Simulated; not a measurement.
# Rb2I6Fe, PBE: a self-consistent calculation at fixed positions

Program: an electronic-structure code (development build), plane waves with its own PAW datasets. The cell is a known structure type with other elements put in, then strained and with its atoms displaced. It was generated, and needn't be a real material.

## Input

Lengths are in Å, energies in eV and positions fractional. Keys for the starting density, mixing and convergence are left out.

```yaml
crystal:
  lattice:
    - [-0.246869, 5.377316, 5.659795]
    - [5.370838, -0.104195, 5.51712]
    - [5.321797, 5.185601, -0.055154]
  atoms:
    - { symbol: Rb, position: [0.239454, 0.243905, 0.247804] }
    - { symbol: Rb, position: [0.719928, 0.751212, 0.782575] }
    - { symbol: I, position: [0.234067, 0.252664, 0.771906] }
    - { symbol: I, position: [0.763114, 0.75214, 0.251072] }
    - { symbol: I, position: [0.745652, 0.230641, 0.243311] }
    - { symbol: I, position: [0.248763, 0.753651, 0.763912] }
    - { symbol: I, position: [0.274466, 0.744019, 0.256184] }
    - { symbol: I, position: [0.775157, 0.224829, 0.766668] }
    - { symbol: Fe, position: [0.987406, 0.982039, 0.93487] }
kpoints:
  mp_grid: { grid: [3, 3, 3], shift: [0.0, 0.5, 0.0] }
magnetization:
  spin_polarized: false
scf:
  occupations: { method: fermi_dirac }
  lower_state_search: "off"
hamiltonian:
  pseudopotentials: { kind: paw }
  xc: pbe
basis:
  ecutwfc: 420
```

## Result

- Free energy: -56095.9839 eV per cell, -6232.8871 eV per atom (its zero depends on the PAW datasets)
- Energy extrapolated to zero smearing: -56095.8400 eV per cell
- Valence electrons: 136
- k-points at the start of the run: 14
- Spin: not polarised

Electrons near each atom are the smooth valence density's integral over a sphere (radii in Å: Rb 1.40, I 1.40, Fe 1.40). The spheres may overlap, only waves up to 11 Å⁻¹ are summed, and the values aren't ionic charges.

| Atom | Electrons |
|---|---|
| Rb 1 | 7.46 |
| Rb 2 | 7.45 |
| I 3 | 15.05 |
| I 4 | 15.08 |
| I 5 | 15.05 |
| I 6 | 15.20 |
| I 7 | 15.04 |
| I 8 | 15.36 |
| Fe 9 | 16.17 |

Long-wave Fourier components of the smooth valence density, as its integral over the cell times exp(-iG·r), in electrons:

| h k l | d, Å | Re | Im |
|---|---|---|---|
| 1 0 0 | 6.540 | 16.3 | 0.97 |
| 0 1 0 | 6.324 | 18.8 | 1.94 |
| 0 0 1 | 6.234 | 19.8 | 5.20 |
| 1 1 1 | 6.156 | 15.3 | 8.14 |
| 1 1 0 | 5.613 | 29.0 | 1.21 |
| 0 1 1 | 5.461 | 27.5 | 5.72 |
| 1 0 1 | 5.327 | 28.0 | 10.7 |
| 1 0 -1 | 3.985 | -1.62 | -6.87 |
| 1 -1 0 | 3.921 | -0.12 | 8.32 |
| 2 1 1 | 3.892 | -2.99 | 20.1 |
| 1 2 1 | 3.847 | -3.34 | 8.41 |
| 0 1 -1 | 3.836 | -1.01 | -6.32 |
| 1 1 2 | 3.714 | -6.23 | 11.0 |
| 2 1 0 | 3.425 | 5.40 | 3.62 |

This state isn't known to be the ground state.
